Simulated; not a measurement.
# Pb8Bi4P4Be, a composed functional: a self-consistent calculation at fixed positions

Program: an electronic-structure code (development build), plane waves with its own PAW datasets. The cell is a crystal's, with a point defect. It was generated, and needn't be a real material.

## Input

Lengths are in Å, energies in eV and positions fractional. Keys for the starting density, mixing and convergence are left out.

```yaml
crystal:
  lattice:
    - [8.791433, -0.200355, 0.196306]
    - [-0.25308, 11.20731, -0.075566]
    - [0.128016, -0.039012, 5.866469]
  atoms:
    - { symbol: Pb, position: [0.549301, 0.355328, 0.23223] }
    - { symbol: Pb, position: [0.952727, 0.143255, 0.7245] }
    - { symbol: Pb, position: [0.058841, 0.647293, 0.780872] }
    - { symbol: Pb, position: [0.448795, 0.85267, 0.28105] }
    - { symbol: Pb, position: [0.444294, 0.641731, 0.774564] }
    - { symbol: Pb, position: [0.054041, 0.857377, 0.268804] }
    - { symbol: Pb, position: [0.9524, 0.34659, 0.211442] }
    - { symbol: Pb, position: [0.549385, 0.148366, 0.74363] }
    - { symbol: Bi, position: [0.24557, 0.15029, 0.230847] }
    - { symbol: Bi, position: [0.250391, 0.351495, 0.719311] }
    - { symbol: Bi, position: [0.751192, 0.854792, 0.771212] }
    - { symbol: Bi, position: [0.744743, 0.650192, 0.274265] }
    - { symbol: P, position: [0.748698, 0.431297, 0.749357] }
    - { symbol: P, position: [0.752215, 0.063951, 0.244008] }
    - { symbol: P, position: [0.252321, 0.573526, 0.257564] }
    - { symbol: P, position: [0.254728, 0.944412, 0.759249] }
    - { symbol: Be, position: [0.433779, 0.021455, 0.016323] }
kpoints:
  mp_grid: { grid: [2, 2, 3], shift: [0.5, 0.0, 0.0] }
magnetization:
  spin_polarized: false
scf:
  occupations: { method: fermi_dirac }
  lower_state_search: "off"
hamiltonian:
  pseudopotentials: { kind: paw }
  xc:
    exchange: { pbe: { weight: 1.0, kappa: 1.081, mu: 0.1449 } }
    correlation: pbe
basis:
  ecutwfc: 420
```

## Result

- Free energy: -146369.0401 eV per cell, -8609.9435 eV per atom (its zero depends on the PAW datasets)
- Energy extrapolated to zero smearing: -146368.8547 eV per cell
- Valence electrons: 194
- k-points at the start of the run: 6
- Spin: not polarised

Electrons near each atom are the smooth valence density's integral over a sphere (radii in Å: Pb 1.40, Bi 1.40, P 1.39, Be 1.31). The spheres may overlap, only waves up to 11 Å⁻¹ are summed, and the values aren't ionic charges.

| Atom | Electrons |
|---|---|
| Pb 1 | 11.79 |
| Pb 2 | 11.81 |
| Pb 3 | 11.79 |
| Pb 4 | 11.89 |
| Pb 5 | 11.80 |
| Pb 6 | 11.80 |
| Pb 7 | 11.79 |
| Pb 8 | 11.92 |
| Bi 9 | 12.73 |
| Bi 10 | 12.65 |
| Bi 11 | 12.63 |
| Bi 12 | 12.63 |
| P 13 | 3.88 |
| P 14 | 3.88 |
| P 15 | 3.89 |
| P 16 | 4.01 |
| Be 17 | 1.87 |

Long-wave Fourier components of the smooth valence density, as its integral over the cell times exp(-iG·r), in electrons:

| h k l | d, Å | Re | Im |
|---|---|---|---|
| 0 1 0 | 11.198 | 2.68 | -1.06 |
| 1 0 0 | 8.778 | -1.86 | -2.69 |
| 1 -1 0 | 7.064 | 11.2 | 0.94 |
| 1 1 0 | 6.763 | -10.1 | -0.52 |
| 0 0 1 | 5.862 | 2.61 | -0.05 |
| 0 2 0 | 5.599 | -26.2 | -0.84 |
| 0 1 -1 | 5.219 | -2.61 | -0.46 |
| 0 1 1 | 5.168 | -1.49 | -1.30 |
| 1 0 1 | 4.976 | 0.48 | 0.44 |
| 1 -2 0 | 4.820 | -0.21 | -0.27 |
| 1 0 -1 | 4.779 | 0.02 | 0.39 |
| 1 2 0 | 4.627 | -2.97 | 0.03 |
| 1 -1 1 | 4.609 | -32.1 | -2.52 |
| 1 1 1 | 4.489 | -31.6 | 0.43 |

This state isn't known to be the ground state.
